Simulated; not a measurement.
# Ag2Si2, PBE: a self-consistent calculation at fixed positions

Program: an electronic-structure code (development build), plane waves with its own PAW datasets. The cell is a crystal's, with a point defect. It was generated, and needn't be a real material.

## Input

Lengths are in Å, energies in eV and positions fractional. Keys for the starting density, mixing and convergence are left out.

```yaml
crystal:
  lattice:
    - [0.024165, 4.400253, 0.033537]
    - [4.192245, 0.024165, 0.060994]
    - [2.033962, 2.171388, -5.167891]
  atoms:
    - { symbol: Ag, position: [0.739076, 0.22002, 0.503708] }
    - { symbol: Ag, position: [0.233092, 0.78643, 0.491594] }
    - { symbol: Si, position: [0.377174, 0.311508, 0.270053] }
    - { symbol: Si, position: [0.620353, 0.576103, 0.738596] }
kpoints:
  mp_grid: { grid: [5, 5, 4], shift: [0.0, 0.5, 0.5] }
magnetization:
  spin_polarized: false
scf:
  occupations: { method: fermi_dirac }
  lower_state_search: "off"
hamiltonian:
  pseudopotentials: { kind: paw }
  xc: pbe
basis:
  ecutwfc: 420
```

## Result

- Free energy: -16449.6106 eV per cell, -4112.4026 eV per atom (its zero depends on the PAW datasets)
- Energy extrapolated to zero smearing: -16449.5779 eV per cell
- Valence electrons: 46
- k-points at the start of the run: 50
- Spin: not polarised

Electrons near each atom are the smooth valence density's integral over a sphere (radii in Å: Ag 1.40, Si 1.40). The spheres may overlap, only waves up to 11 Å⁻¹ are summed, and the values aren't ionic charges.

| Atom | Electrons |
|---|---|
| Ag 1 | 18.34 |
| Ag 2 | 18.38 |
| Si 3 | 3.56 |
| Si 4 | 3.27 |

Long-wave Fourier components of the smooth valence density, as its integral over the cell times exp(-iG·r), in electrons:

| h k l | d, Å | Re | Im |
|---|---|---|---|
| 0 0 1 | 5.213 | -33.2 | -0.48 |
| 1 0 0 | 4.076 | -2.24 | 0.02 |
| 1 0 1 | 4.032 | -4.03 | -0.13 |
| 0 1 0 | 3.928 | 3.84 | -0.98 |
| 0 1 1 | 3.850 | -7.18 | -0.70 |
| 1 1 1 | 3.051 | -23.0 | -1.30 |
| 1 -1 0 | 3.018 | -22.5 | -3.44 |
| 1 0 -1 | 2.748 | 1.70 | 0.06 |
| 0 1 -1 | 2.714 | -4.64 | 0.69 |
| 1 0 2 | 2.707 | 3.45 | 0.20 |
| 1 1 0 | 2.670 | 22.4 | 1.43 |
| 0 1 2 | 2.638 | 3.99 | 0.37 |
| 1 -1 1 | 2.624 | 21.4 | 2.81 |
| 0 0 2 | 2.607 | 21.2 | 0.74 |

This state isn't known to be the ground state.
